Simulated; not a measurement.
# Be4Cl2Au2Bi2, PBE: a self-consistent calculation at fixed positions

Program: an electronic-structure code (development build), plane waves with its own PAW datasets. The cell is a known structure type with other elements put in, then strained and with its atoms displaced. It was generated, and needn't be a real material.

## Input

Lengths are in Å, energies in eV and positions fractional. Keys for the starting density, mixing and convergence are left out.

```yaml
crystal:
  lattice:
    - [7.239279, -0.094453, 0.233252]
    - [-0.051531, 4.145638, 0.061296]
    - [-0.972924, 0.102986, 5.885512]
  atoms:
    - { symbol: Be, position: [0.862107, 0.249669, 0.506746] }
    - { symbol: Be, position: [0.139363, 0.748502, 0.482981] }
    - { symbol: Be, position: [0.400565, 0.245941, 0.545899] }
    - { symbol: Be, position: [0.601481, 0.749223, 0.444509] }
    - { symbol: Cl, position: [0.819662, 0.751519, 0.03751] }
    - { symbol: Cl, position: [0.177518, 0.243284, 0.95827] }
    - { symbol: Au, position: [0.918309, 0.754029, 0.666842] }
    - { symbol: Au, position: [0.091961, 0.243515, 0.343595] }
    - { symbol: Bi, position: [0.603101, 0.240214, 0.310045] }
    - { symbol: Bi, position: [0.403866, 0.742246, 0.692146] }
kpoints:
  mp_grid: { grid: [3, 4, 3], shift: [0.5, 0.5, 0.5] }
magnetization:
  spin_polarized: false
scf:
  occupations: { method: fermi_dirac }
  lower_state_search: "off"
hamiltonian:
  pseudopotentials: { kind: paw }
  xc: pbe
basis:
  ecutwfc: 420
```

## Result

- Free energy: -53614.6170 eV per cell, -5361.4617 eV per atom (its zero depends on the PAW datasets)
- Energy extrapolated to zero smearing: -53614.5666 eV per cell
- Valence electrons: 90
- k-points at the start of the run: 18
- Spin: not polarised

Electrons near each atom are the smooth valence density's integral over a sphere (radii in Å: Be 1.31, Cl 1.28, Au 1.40, Bi 1.40). The spheres may overlap, only waves up to 11 Å⁻¹ are summed, and the values aren't ionic charges.

| Atom | Electrons |
|---|---|
| Be 1 | 2.93 |
| Be 2 | 2.87 |
| Be 3 | 2.57 |
| Be 4 | 2.55 |
| Cl 5 | 6.24 |
| Cl 6 | 6.22 |
| Au 7 | 18.06 |
| Au 8 | 18.10 |
| Bi 9 | 13.40 |
| Bi 10 | 13.34 |

Long-wave Fourier components of the smooth valence density, as its integral over the cell times exp(-iG·r), in electrons:

| h k l | d, Å | Re | Im |
|---|---|---|---|
| 1 0 0 | 7.179 | 13.1 | -0.43 |
| 0 0 1 | 5.912 | -20.7 | 0.61 |
| 1 0 -1 | 4.888 | -4.10 | 0.07 |
| 1 0 1 | 4.296 | -1.36 | 1.35 |
| 0 1 0 | 4.143 | 1.39 | 0.01 |
| 1 -1 0 | 3.621 | 11.2 | 0.20 |
| 2 0 0 | 3.590 | 13.0 | -1.14 |
| 1 1 0 | 3.557 | -9.64 | 0.48 |
| 0 1 1 | 3.443 | -36.6 | -0.16 |
| 0 1 -1 | 3.345 | 35.1 | 1.88 |
| 2 0 -1 | 3.263 | 19.9 | -0.93 |
| 1 -1 -1 | 3.224 | -0.75 | -1.12 |
| 1 1 -1 | 3.100 | 0.92 | -0.52 |
| 1 1 1 | 2.997 | -8.23 | 0.64 |

This state isn't known to be the ground state.
